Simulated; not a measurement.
# Sr4Pd4In2, RPBE: a self-consistent calculation at fixed positions

Program: an electronic-structure code (development build), plane waves with its own PAW datasets. The cell is strained, with displaced atoms. It was generated, and needn't be a real material.

## Input

Lengths are in Å, energies in eV and positions fractional. Keys for the starting density, mixing and convergence are left out.

```yaml
crystal:
  lattice:
    - [-0.002579, 5.862945, 0.005349]
    - [5.106859, -2.933713, 0.008359]
    - [1.895706, -0.007993, -7.83161]
  atoms:
    - { symbol: Sr, position: [0.484155, 0.700096, 0.651111] }
    - { symbol: Sr, position: [0.799547, 0.313332, 0.839239] }
    - { symbol: Sr, position: [0.505659, 0.291209, 0.352999] }
    - { symbol: Sr, position: [0.207203, 0.709628, 0.145159] }
    - { symbol: Pd, position: [0.259113, 0.249412, 0.014238] }
    - { symbol: Pd, position: [0.004417, 0.7399, 0.493359] }
    - { symbol: Pd, position: [0.727132, 0.708196, 0.993654] }
    - { symbol: Pd, position: [0.990988, 0.272268, 0.49578] }
    - { symbol: In, position: [0.141103, 0.004785, 0.750798] }
    - { symbol: In, position: [0.872152, 0.991917, 0.255824] }
kpoints:
  mp_grid: { grid: [4, 4, 3], shift: [0.5, 0.0, 0.0] }
magnetization:
  spin_polarized: false
scf:
  occupations: { method: fermi_dirac }
  lower_state_search: "off"
hamiltonian:
  pseudopotentials: { kind: paw }
  xc: rpbe
basis:
  ecutwfc: 420
```

## Result

- Free energy: -53344.0548 eV per cell, -5334.4055 eV per atom (its zero depends on the PAW datasets)
- Energy extrapolated to zero smearing: -53343.9949 eV per cell
- Valence electrons: 138
- k-points at the start of the run: 24
- Spin: not polarised

Electrons near each atom are the smooth valence density's integral over a sphere (radii in Å: Sr 1.40, Pd 1.40, In 1.40). The spheres may overlap, only waves up to 11 Å⁻¹ are summed, and the values aren't ionic charges.

| Atom | Electrons |
|---|---|
| Sr 1 | 8.11 |
| Sr 2 | 8.12 |
| Sr 3 | 8.12 |
| Sr 4 | 8.12 |
| Pd 5 | 17.40 |
| Pd 6 | 17.41 |
| Pd 7 | 17.35 |
| Pd 8 | 17.37 |
| In 9 | 11.66 |
| In 10 | 11.71 |

Long-wave Fourier components of the smooth valence density, as its integral over the cell times exp(-iG·r), in electrons:

| h k l | d, Å | Re | Im |
|---|---|---|---|
| 0 0 1 | 7.836 | -0.78 | -1.35 |
| 1 -1 0 | 5.050 | 29.5 | -4.50 |
| 1 0 0 | 5.048 | 31.3 | -0.83 |
| 0 1 0 | 4.965 | 5.15 | 0.03 |
| 0 1 1 | 4.721 | -2.16 | -0.93 |
| 1 -1 -1 | 4.498 | 20.0 | -1.26 |
| 1 0 1 | 4.489 | -19.3 | -2.50 |
| 1 0 -1 | 4.034 | -25.1 | 0.25 |
| 1 -1 1 | 4.030 | 27.2 | -4.46 |
| 0 0 2 | 3.918 | 28.9 | 0.98 |
| 0 1 -1 | 3.811 | -0.38 | 1.30 |
| 0 1 2 | 3.498 | -5.01 | 0.18 |
| 1 -1 -2 | 3.293 | 2.68 | -1.28 |
| 1 0 2 | 3.287 | 0.16 | 2.28 |

This state isn't known to be the ground state.
